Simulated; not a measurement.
# Sr2BTaO6, r2SCAN: a self-consistent calculation at fixed positions

Program: an electronic-structure code (development build), plane waves with its own PAW datasets. The cell is a known structure type with other elements put in, at an estimated volume. It was generated, and needn't be a real material.

## Input

Lengths are in Å, energies in eV and positions fractional. Keys for the starting density, mixing and convergence are left out.

```yaml
crystal:
  lattice:
    - [0.0, 5.403748, 0.0]
    - [5.403748, 0.0, 0.0]
    - [2.701874, 2.701874, -3.825919]
  atoms:
    - { symbol: Sr, position: [0.75, 0.25, 0.5] }
    - { symbol: Sr, position: [0.25, 0.75, 0.5] }
    - { symbol: B, position: [0.0, 0.0, 0.0] }
    - { symbol: Ta, position: [0.5, 0.5, 0.0] }
    - { symbol: O, position: [0.2499, 0.2499, 0.5002] }
    - { symbol: O, position: [0.7501, 0.7501, 0.4998] }
    - { symbol: O, position: [0.2327, 0.2671, 0.0] }
    - { symbol: O, position: [0.2671, 0.7673, 0.0] }
    - { symbol: O, position: [0.7673, 0.7329, 0.0] }
    - { symbol: O, position: [0.7329, 0.2327, 0.0] }
kpoints:
  mp_grid: { grid: [4, 4, 5], shift: [0.0, 0.0, 0.5] }
magnetization:
  spin_polarized: false
scf:
  occupations: { method: fermi_dirac }
  lower_state_search: "off"
hamiltonian:
  pseudopotentials: { kind: paw }
  xc: r2scan
basis:
  ecutwfc: 500
```

## Result

- Free energy: -20632.9237 eV per cell, -2063.2924 eV per atom (its zero depends on the PAW datasets)
- Energy extrapolated to zero smearing: -20632.9237 eV per cell
- Valence electrons: 72
- k-points at the start of the run: 42
- Spin: not polarised

Electrons near each atom are the smooth valence density's integral over a sphere (radii in Å: Sr 1.40, B 1.15, Ta 1.40, O 0.95). The spheres may overlap, only waves up to 11 Å⁻¹ are summed, and the values aren't ionic charges.

| Atom | Electrons |
|---|---|
| Sr 1 | 8.09 |
| Sr 2 | 8.09 |
| B 3 | 2.26 |
| Ta 4 | 12.58 |
| O 5 | 5.80 |
| O 6 | 5.80 |
| O 7 | 5.80 |
| O 8 | 5.80 |
| O 9 | 5.80 |
| O 10 | 5.80 |

Long-wave Fourier components of the smooth valence density, as its integral over the cell times exp(-iG·r), in electrons:

| h k l | d, Å | Re | Im |
|---|---|---|---|
| 0 1 0 | 4.414 | -7.22 | 0.00 |
| 0 1 1 | 4.414 | -7.22 | 0.00 |
| 1 0 0 | 4.414 | -7.22 | 0.00 |
| 1 0 1 | 4.414 | -7.22 | 0.00 |
| 0 0 1 | 3.826 | 7.89 | 0.00 |
| 1 1 1 | 3.821 | 7.64 | 0.00 |
| 1 -1 0 | 3.821 | 7.64 | 0.00 |
| 1 1 0 | 2.704 | 5.94 | 0.00 |
| 1 1 2 | 2.704 | 5.94 | 0.00 |
| 1 -1 1 | 2.704 | 5.94 | 0.00 |
| 1 -1 -1 | 2.704 | 5.94 | 0.00 |
| 0 2 1 | 2.702 | 6.53 | 0.00 |
| 2 0 1 | 2.702 | 6.53 | 0.00 |
| 0 1 2 | 2.307 | -3.99 | 0.00 |

This state isn't known to be the ground state.
